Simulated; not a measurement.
# HoPt3, r2SCAN: a self-consistent calculation at fixed positions

Program: an electronic-structure code (development build), plane waves with its own PAW datasets. The cell matches entry 2310228 of the Crystallography Open Database, at 1.043 times its volume per atom.

## Input

Lengths are in Å, energies in eV and positions fractional. Keys for the starting density, mixing and convergence are left out.

```yaml
crystal:
  lattice:
    - [4.11592935, 0.0, 0.0]
    - [0.0, 4.11592935, 0.0]
    - [0.0, 0.0, 4.11592935]
  atoms:
    - { symbol: Ho, position: [0.0, 0.0, 0.0] }
    - { symbol: Pt, position: [0.0, 0.5, 0.5] }
    - { symbol: Pt, position: [0.5, 0.0, 0.5] }
    - { symbol: Pt, position: [0.5, 0.5, 0.0] }
kpoints:
  mp_grid: { grid: [5, 5, 5], shift: [0.0, 0.0, 0.0] }
magnetization:
  spin_polarized: false
scf:
  occupations: { method: fermi_dirac }
  lower_state_search: standard
hamiltonian:
  pseudopotentials: { kind: paw }
  xc: r2scan
basis:
  ecutwfc: 500
```

## Result

- Free energy: -48942.0981 eV per cell, -12235.5245 eV per atom (its zero depends on the PAW datasets)
- Energy extrapolated to zero smearing: -48941.8860 eV per cell
- Valence electrons: 75
- k-points at the start of the run: 63 (the crystal's symmetry wasn't imposed)
- Spin: not polarised

Electrons near each atom are the smooth valence density's integral over a sphere (radii in Å: Ho 1.40, Pt 1.40). The spheres may overlap, only waves up to 11 Å⁻¹ are summed, and the values aren't ionic charges.

| Atom | Electrons |
|---|---|
| Ho 1 | 19.09 |
| Pt 2 | 17.01 |
| Pt 3 | 17.01 |
| Pt 4 | 17.01 |

Long-wave Fourier components of the smooth valence density, as its integral over the cell times exp(-iG·r), in electrons:

| h k l | d, Å | Re | Im |
|---|---|---|---|
| 0 0 1 | 4.116 | 2.52 | 0.00 |
| 0 1 0 | 4.116 | 2.52 | 0.00 |
| 1 0 0 | 4.116 | 2.52 | 0.00 |
| 0 1 1 | 2.910 | 2.63 | 0.00 |
| 0 1 -1 | 2.910 | 2.63 | 0.00 |
| 1 0 1 | 2.910 | 2.63 | 0.00 |
| 1 0 -1 | 2.910 | 2.63 | 0.00 |
| 1 1 0 | 2.910 | 2.63 | 0.00 |
| 1 -1 0 | 2.910 | 2.63 | 0.00 |
| 1 1 1 | 2.376 | 36.2 | 0.00 |
| 1 1 -1 | 2.376 | 36.2 | 0.00 |
| 1 -1 1 | 2.376 | 36.2 | 0.00 |
| 1 -1 -1 | 2.376 | 36.2 | 0.00 |
| 0 0 2 | 2.058 | 29.7 | 0.00 |

This state isn't known to be the ground state.
